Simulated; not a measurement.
# Pt4Na2, r2SCAN: a self-consistent calculation at fixed positions

Program: an electronic-structure code (development build), plane waves with its own PAW datasets. The cell matches entry 2020042 of the Crystallography Open Database, at 0.973 times its volume per atom.

## Input

Lengths are in Å, energies in eV and positions fractional. Keys for the starting density, mixing and convergence are left out.

```yaml
crystal:
  lattice:
    - [0.0, 3.707021, 3.707021]
    - [3.707021, 0.0, 3.707021]
    - [3.707021, 3.707021, 0.0]
  atoms:
    - { symbol: Pt, position: [0.5, 0.5, 0.5] }
    - { symbol: Pt, position: [0.0, 0.5, 0.5] }
    - { symbol: Pt, position: [0.5, 0.5, 0.0] }
    - { symbol: Pt, position: [0.5, 0.0, 0.5] }
    - { symbol: Na, position: [0.125, 0.125, 0.125] }
    - { symbol: Na, position: [0.875, 0.875, 0.875] }
kpoints:
  mp_grid: { grid: [4, 4, 4], shift: [0.0, 0.0, 0.0] }
magnetization:
  spin_polarized: false
scf:
  occupations: { method: fermi_dirac }
  lower_state_search: "off"
hamiltonian:
  pseudopotentials: { kind: paw }
  xc: r2scan
basis:
  ecutwfc: 500
```

## Result

- Free energy: -53126.6319 eV per cell, -8854.4386 eV per atom (its zero depends on the PAW datasets)
- Energy extrapolated to zero smearing: -53126.5734 eV per cell
- Valence electrons: 90
- k-points at the start of the run: 8
- Spin: not polarised

Electrons near each atom are the smooth valence density's integral over a sphere (radii in Å: Pt 1.40, Na 1.40). The spheres may overlap, only waves up to 11 Å⁻¹ are summed, and the values aren't ionic charges.

| Atom | Electrons |
|---|---|
| Pt 1 | 17.19 |
| Pt 2 | 17.19 |
| Pt 3 | 17.19 |
| Pt 4 | 17.19 |
| Na 5 | 8.41 |
| Na 6 | 8.41 |

Long-wave Fourier components of the smooth valence density, as its integral over the cell times exp(-iG·r), in electrons:

| h k l | d, Å | Re | Im |
|---|---|---|---|
| 0 1 0 | 4.280 | -17.1 | 0.00 |
| 1 0 0 | 4.280 | -17.1 | 0.00 |
| 0 0 1 | 4.280 | -17.1 | 0.00 |
| 1 1 1 | 4.280 | 17.1 | 0.00 |
| 1 -1 0 | 2.621 | 12.3 | 0.00 |
| 0 1 -1 | 2.621 | 12.3 | 0.00 |
| 1 0 -1 | 2.621 | 12.3 | 0.00 |
| 1 2 1 | 2.621 | -12.3 | 0.00 |
| 2 1 1 | 2.621 | -12.3 | 0.00 |
| 1 1 2 | 2.621 | -12.3 | 0.00 |
| 1 2 0 | 2.235 | -23.5 | 0.00 |
| 1 -1 1 | 2.235 | 23.5 | 0.00 |
| 1 -1 -1 | 2.235 | 23.5 | 0.00 |
| 2 1 0 | 2.235 | -23.5 | 0.00 |

This state isn't known to be the ground state.
